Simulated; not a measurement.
# Si6Ir2, r2SCAN: a self-consistent calculation at fixed positions

Program: an electronic-structure code (development build), plane waves with its own PAW datasets. The cell matches entry 4344372 of the Crystallography Open Database, at 0.972 times its volume per atom.

## Input

Lengths are in Å, energies in eV and positions fractional. Keys for the starting density, mixing and convergence are left out.

```yaml
crystal:
  lattice:
    - [4.310641, 0.0, 0.0]
    - [-2.15532, 3.733128, 0.0]
    - [0.0, 0.0, 6.560575]
  atoms:
    - { symbol: Si, position: [0.818, 0.182, 0.083] }
    - { symbol: Si, position: [0.636, 0.818, 0.583] }
    - { symbol: Si, position: [0.818, 0.636, 0.083] }
    - { symbol: Si, position: [0.182, 0.818, 0.583] }
    - { symbol: Si, position: [0.364, 0.182, 0.083] }
    - { symbol: Si, position: [0.182, 0.364, 0.583] }
    - { symbol: Ir, position: [0.3333, 0.6667, 0.25] }
    - { symbol: Ir, position: [0.6666, 0.3333, 0.75] }
kpoints:
  mp_grid: { grid: [5, 5, 3], shift: [0.0, 0.0, 0.0] }
magnetization:
  spin_polarized: false
scf:
  occupations: { method: fermi_dirac }
  lower_state_search: "off"
hamiltonian:
  pseudopotentials: { kind: paw }
  xc: r2scan
basis:
  ecutwfc: 500
```

## Result

- Free energy: -27724.2830 eV per cell, -3465.5354 eV per atom (its zero depends on the PAW datasets)
- Energy extrapolated to zero smearing: -27724.2352 eV per cell
- Valence electrons: 58
- k-points at the start of the run: 24
- Spin: not polarised

Electrons near each atom are the smooth valence density's integral over a sphere (radii in Å: Si 1.40, Ir 1.40). The spheres may overlap, only waves up to 11 Å⁻¹ are summed, and the values aren't ionic charges.

| Atom | Electrons |
|---|---|
| Si 1 | 4.85 |
| Si 2 | 4.85 |
| Si 3 | 4.85 |
| Si 4 | 4.85 |
| Si 5 | 4.85 |
| Si 6 | 4.85 |
| Ir 7 | 16.70 |
| Ir 8 | 16.70 |

Long-wave Fourier components of the smooth valence density, as its integral over the cell times exp(-iG·r), in electrons:

| h k l | d, Å | Re | Im |
|---|---|---|---|
| 0 1 0 | 3.733 | -11.5 | 0.00 |
| 1 0 0 | 3.733 | -11.5 | 0.00 |
| 1 -1 0 | 3.733 | -11.5 | 0.00 |
| 0 0 2 | 3.280 | -17.4 | -7.19 |
| 0 1 1 | 3.245 | 17.0 | -2.62 |
| 0 1 -1 | 3.245 | -17.0 | -2.62 |
| 1 0 1 | 3.245 | -17.0 | 2.61 |
| 1 0 -1 | 3.245 | 17.0 | 2.62 |
| 1 -1 1 | 3.245 | 17.0 | -2.61 |
| 1 -1 -1 | 3.245 | -17.0 | -2.62 |
| 0 1 2 | 2.464 | 7.99 | 0.06 |
| 0 1 -2 | 2.464 | 7.99 | -0.06 |
| 1 0 2 | 2.464 | 7.99 | 0.06 |
| 1 0 -2 | 2.464 | 7.99 | -0.06 |

This state isn't known to be the ground state.
